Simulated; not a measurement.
# Ru2AlNb, PBE: a self-consistent calculation at fixed positions

Program: an electronic-structure code (development build), plane waves with its own PAW datasets. The cell is strained, with displaced atoms. It was generated, and needn't be a real material.

## Input

Lengths are in Å, energies in eV and positions fractional. Keys for the starting density, mixing and convergence are left out.

```yaml
crystal:
  lattice:
    - [-0.000744, 3.066995, 3.067017]
    - [3.066599, -0.000879, 3.067152]
    - [3.066571, 3.067101, -0.00085]
  atoms:
    - { symbol: Ru, position: [0.300265, 0.263681, 0.212389] }
    - { symbol: Ru, position: [0.777456, 0.705631, 0.819799] }
    - { symbol: Al, position: [0.008062, 0.938372, 0.998517] }
    - { symbol: Nb, position: [0.48634, 0.526972, 0.516946] }
kpoints:
  mp_grid: { grid: [5, 5, 5], shift: [0.0, 0.0, 0.0] }
magnetization:
  spin_polarized: false
scf:
  occupations: { method: fermi_dirac }
  lower_state_search: "off"
hamiltonian:
  pseudopotentials: { kind: paw }
  xc: pbe
basis:
  ecutwfc: 420
```

## Result

- Free energy: -16848.0983 eV per cell, -4212.0246 eV per atom (its zero depends on the PAW datasets)
- Energy extrapolated to zero smearing: -16848.0815 eV per cell
- Valence electrons: 48
- k-points at the start of the run: 63
- Spin: not polarised

Electrons near each atom are the smooth valence density's integral over a sphere (radii in Å: Ru 1.40, Al 1.40, Nb 1.40). The spheres may overlap, only waves up to 11 Å⁻¹ are summed, and the values aren't ionic charges.

| Atom | Electrons |
|---|---|
| Ru 1 | 15.53 |
| Ru 2 | 15.56 |
| Al 3 | 2.81 |
| Nb 4 | 11.74 |

Long-wave Fourier components of the smooth valence density, as the integral over the cell of the density times exp(-iG·r), in electrons:

| h k l | d, Å | Re | Im |
|---|---|---|---|
| 0 1 0 | 3.542 | -11.0 | 1.37 |
| 0 0 1 | 3.542 | 0.36 | 0.12 |
| 1 0 0 | 3.542 | -8.56 | -0.35 |
| 1 1 1 | 3.541 | -8.77 | 2.33 |
| 1 1 0 | 3.067 | -11.5 | 2.52 |
| 1 0 1 | 3.067 | -10.4 | 6.34 |
| 0 1 1 | 3.067 | -12.3 | -1.54 |
| 0 1 -1 | 2.169 | 15.3 | 1.94 |
| 1 -1 0 | 2.169 | 16.4 | -3.26 |
| 1 0 -1 | 2.169 | 16.0 | -0.89 |
| 2 1 1 | 2.169 | 15.7 | -6.68 |
| 1 2 1 | 2.169 | 16.8 | -3.54 |
| 1 1 2 | 2.169 | 15.2 | -5.33 |
| 1 -1 1 | 1.850 | 0.68 | -2.25 |

This state isn't known to be the ground state.
